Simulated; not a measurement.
# F6NaYHg2, a composed functional: a self-consistent calculation at fixed positions

Program: an electronic-structure code (development build), plane waves with its own PAW datasets. The cell is a known structure type with other elements put in, at an estimated volume. It was generated, and needn't be a real material.

## Input

Lengths are in Å, energies in eV and positions fractional. Keys for the starting density, mixing and convergence are left out.

```yaml
crystal:
  lattice:
    - [0.0, 4.223085, 4.223085]
    - [4.223085, 0.0, 4.223085]
    - [4.223085, 4.223085, 0.0]
  atoms:
    - { symbol: F, position: [0.756, 0.244, 0.244] }
    - { symbol: F, position: [0.244, 0.756, 0.244] }
    - { symbol: F, position: [0.244, 0.756, 0.756] }
    - { symbol: F, position: [0.756, 0.244, 0.756] }
    - { symbol: F, position: [0.244, 0.244, 0.756] }
    - { symbol: F, position: [0.756, 0.756, 0.244] }
    - { symbol: Na, position: [0.5, 0.5, 0.5] }
    - { symbol: "Y", position: [0.0, 0.0, 0.0] }
    - { symbol: Hg, position: [0.25, 0.25, 0.25] }
    - { symbol: Hg, position: [0.75, 0.75, 0.75] }
kpoints:
  mp_grid: { grid: [2, 2, 2], shift: [0, 0, 0] }
magnetization:
  spin_polarized: false
scf:
  occupations: { method: fermi_dirac }
hamiltonian:
  pseudopotentials: { kind: paw }
  xc: { exchange: pbe, correlation: pbe, exx: { coeff: 0.427 } }
basis:
  ecutwfc: 420
```

## Result

The hybrid ran on the mesh above. Its free energy and density were then corrected to a 4×4×4 mesh, by adding the change that a PBE run showed between the two meshes.

- Free energy: -37823.2041 eV per cell, -3782.3204 eV per atom (its zero depends on the PAW datasets)
- Valence electrons: 102
- k-points at the start of the run: 3
- Spin: not polarised

Electrons near each atom are the smooth valence density's integral over a sphere (radii in Å: F 0.96, Na 1.40, Y 1.40, Hg 1.40). The spheres may overlap, only waves up to 11 Å⁻¹ are summed, and the values aren't ionic charges.

| Atom | Electrons |
|---|---|
| F 1 | 6.79 |
| F 2 | 6.79 |
| F 3 | 6.79 |
| F 4 | 6.79 |
| F 5 | 6.79 |
| F 6 | 6.79 |
| Na 7 | 8.72 |
| Y 8 | 9.50 |
| Hg 9 | 18.22 |
| Hg 10 | 18.22 |

Long-wave Fourier components of the smooth valence density, as its integral over the cell times exp(-iG·r), in electrons:

| h k l | d, Å | Re | Im |
|---|---|---|---|
| 0 0 1 | 4.876 | 1.45 | 0.00 |
| 0 1 0 | 4.876 | 1.45 | 0.00 |
| 1 0 0 | 4.876 | 1.45 | 0.00 |
| 1 1 1 | 4.876 | 1.45 | 0.00 |
| 0 1 1 | 4.223 | -3.47 | 0.00 |
| 1 0 1 | 4.223 | -3.47 | 0.00 |
| 1 1 0 | 4.223 | -3.47 | 0.00 |
| 0 1 -1 | 2.986 | 25.9 | 0.00 |
| 1 0 -1 | 2.986 | 25.9 | 0.00 |
| 1 1 2 | 2.986 | 25.9 | 0.00 |
| 1 2 1 | 2.986 | 25.9 | 0.00 |
| 1 -1 0 | 2.986 | 25.9 | 0.00 |
| 2 1 1 | 2.986 | 25.9 | 0.00 |
| 1 1 -1 | 2.547 | -2.25 | 0.00 |

This state isn't known to be the ground state.
